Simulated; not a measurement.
# Ge, a composed functional: a self-consistent calculation at fixed positions

Program: an electronic-structure code (development build), plane waves with its own PAW datasets. The system is an isolated atom, molecule or cluster in a periodic box.

## Input

Lengths are in Å, energies in eV and positions fractional. Keys for the starting density, mixing and convergence are left out.

```yaml
crystal:
  lattice:
    - [7.688481, 0.0, 0.0]
    - [0.0, 7.688481, 0.0]
    - [0.0, 0.0, 7.688481]
  atoms:
    - { symbol: Ge, position: [0.5, 0.5, 0.5], spin: 2.0 }
kpoints:
  mp_grid: { grid: [1, 1, 1], shift: [0, 0, 0] }
magnetization:
  spin_polarized: true
scf:
  occupations: { method: fermi_dirac }
hamiltonian:
  pseudopotentials: { kind: paw }
  xc:
    exchange: pbe
    correlation: pbe
    exx: [{ coeff: 0.315, omega: 0.665 }, { coeff: 0.056 }]
basis:
  ecutwfc: 420
```

## Result

- Free energy: -4292.1548 eV per cell, -4292.1548 eV per atom (its zero depends on the PAW datasets)
- Energy extrapolated to zero smearing: -4292.1463 eV per cell
- Valence electrons: 14
- k-points at the start of the run: 1
- Spin: collinear
- Total spin moment of the cell: about 2.0 μB

Electrons near each atom are the smooth valence density's integral over a sphere (radii in Å: Ge 1.40). The spheres may overlap, only waves up to 11 Å⁻¹ are summed, and the values aren't ionic charges. The spin moments are the program's own, from other spheres that don't overlap.

| Atom | Electrons | Spin moment, μB |
|---|---|---|
| Ge 1 | 12.33 | 1.99 |

Long-wave Fourier components of the smooth valence density, as its integral over the cell times exp(-iG·r), in electrons:

| h k l | d, Å | Re | Im |
|---|---|---|---|
| 0 0 1 | 7.689 | -13.0 | 0.00 |
| 0 1 0 | 7.689 | -13.0 | 0.00 |
| 1 0 0 | 7.689 | -13.0 | 0.00 |
| 0 1 1 | 5.437 | 12.3 | 0.00 |
| 0 1 -1 | 5.437 | 12.0 | 0.00 |
| 1 0 1 | 5.437 | 12.3 | 0.00 |
| 1 0 -1 | 5.437 | 12.0 | 0.00 |
| 1 1 0 | 5.437 | 12.3 | 0.00 |
| 1 -1 0 | 5.437 | 12.0 | 0.00 |
| 1 1 1 | 4.439 | -11.8 | 0.00 |
| 1 1 -1 | 4.439 | -11.3 | 0.00 |
| 1 -1 1 | 4.439 | -11.3 | 0.00 |
| 1 -1 -1 | 4.439 | -11.3 | 0.00 |
| 0 0 2 | 3.844 | 10.8 | 0.00 |

This state isn't known to be the ground state.
